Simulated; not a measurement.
# Ge4Pt2, r2SCAN: a self-consistent calculation at fixed positions

Program: an electronic-structure code (development build), plane waves with its own PAW datasets. The cell is a known structure type with other elements put in, then strained and with its atoms displaced. It was generated, and needn't be a real material.

## Input

Lengths are in Å, energies in eV and positions fractional. Keys for the starting density, mixing and convergence are left out.

```yaml
crystal:
  lattice:
    - [4.164211, 0.005564, -0.012148]
    - [-2.077287, 3.615986, 0.010662]
    - [-0.019736, 0.008607, 6.814172]
  atoms:
    - { symbol: Ge, position: [0.306937, 0.63113, 0.053695] }
    - { symbol: Ge, position: [0.661512, 0.359203, 0.558755] }
    - { symbol: Ge, position: [0.355073, 0.645032, 0.433355] }
    - { symbol: Ge, position: [0.680523, 0.358586, 0.924998] }
    - { symbol: Pt, position: [0.981349, 0.009859, 0.261983] }
    - { symbol: Pt, position: [0.031778, 0.024485, 0.737532] }
kpoints:
  mp_grid: { grid: [5, 5, 3], shift: [0.5, 0.0, 0.0] }
magnetization:
  spin_polarized: false
scf:
  occupations: { method: fermi_dirac }
  lower_state_search: "off"
hamiltonian:
  pseudopotentials: { kind: paw }
  xc: r2scan
basis:
  ecutwfc: 500
```

## Result

- Free energy: -42282.6392 eV per cell, -7047.1065 eV per atom (its zero depends on the PAW datasets)
- Energy extrapolated to zero smearing: -42282.5885 eV per cell
- Valence electrons: 92
- k-points at the start of the run: 38
- Spin: not polarised

Electrons near each atom are the smooth valence density's integral over a sphere (radii in Å: Ge 1.40, Pt 1.40). The spheres may overlap, only waves up to 11 Å⁻¹ are summed, and the values aren't ionic charges.

| Atom | Electrons |
|---|---|
| Ge 1 | 13.07 |
| Ge 2 | 13.22 |
| Ge 3 | 13.21 |
| Ge 4 | 13.15 |
| Pt 5 | 17.03 |
| Pt 6 | 17.05 |

Long-wave Fourier components of the smooth valence density, as the integral over the cell of the density times exp(-iG·r), in electrons:

| h k l | d, Å | Re | Im |
|---|---|---|---|
| 0 0 1 | 6.814 | -2.63 | 0.98 |
| 0 1 0 | 3.619 | -1.98 | -3.01 |
| 1 0 0 | 3.614 | 4.66 | -0.72 |
| 1 -1 0 | 3.605 | 9.59 | 1.84 |
| 0 0 2 | 3.407 | 4.73 | 2.56 |
| 0 1 1 | 3.199 | 10.7 | -0.34 |
| 1 0 -1 | 3.197 | 11.5 | -1.06 |
| 1 -1 -1 | 3.195 | -21.6 | 0.75 |
| 0 1 -1 | 3.193 | -15.2 | 0.73 |
| 1 0 1 | 3.187 | -8.08 | -1.70 |
| 1 -1 1 | 3.178 | 12.3 | -0.20 |
| 1 -1 -2 | 2.484 | -25.1 | 0.23 |
| 0 1 2 | 2.484 | -33.0 | 1.54 |
| 1 0 -2 | 2.484 | -26.8 | 1.81 |

This state isn't known to be the ground state.
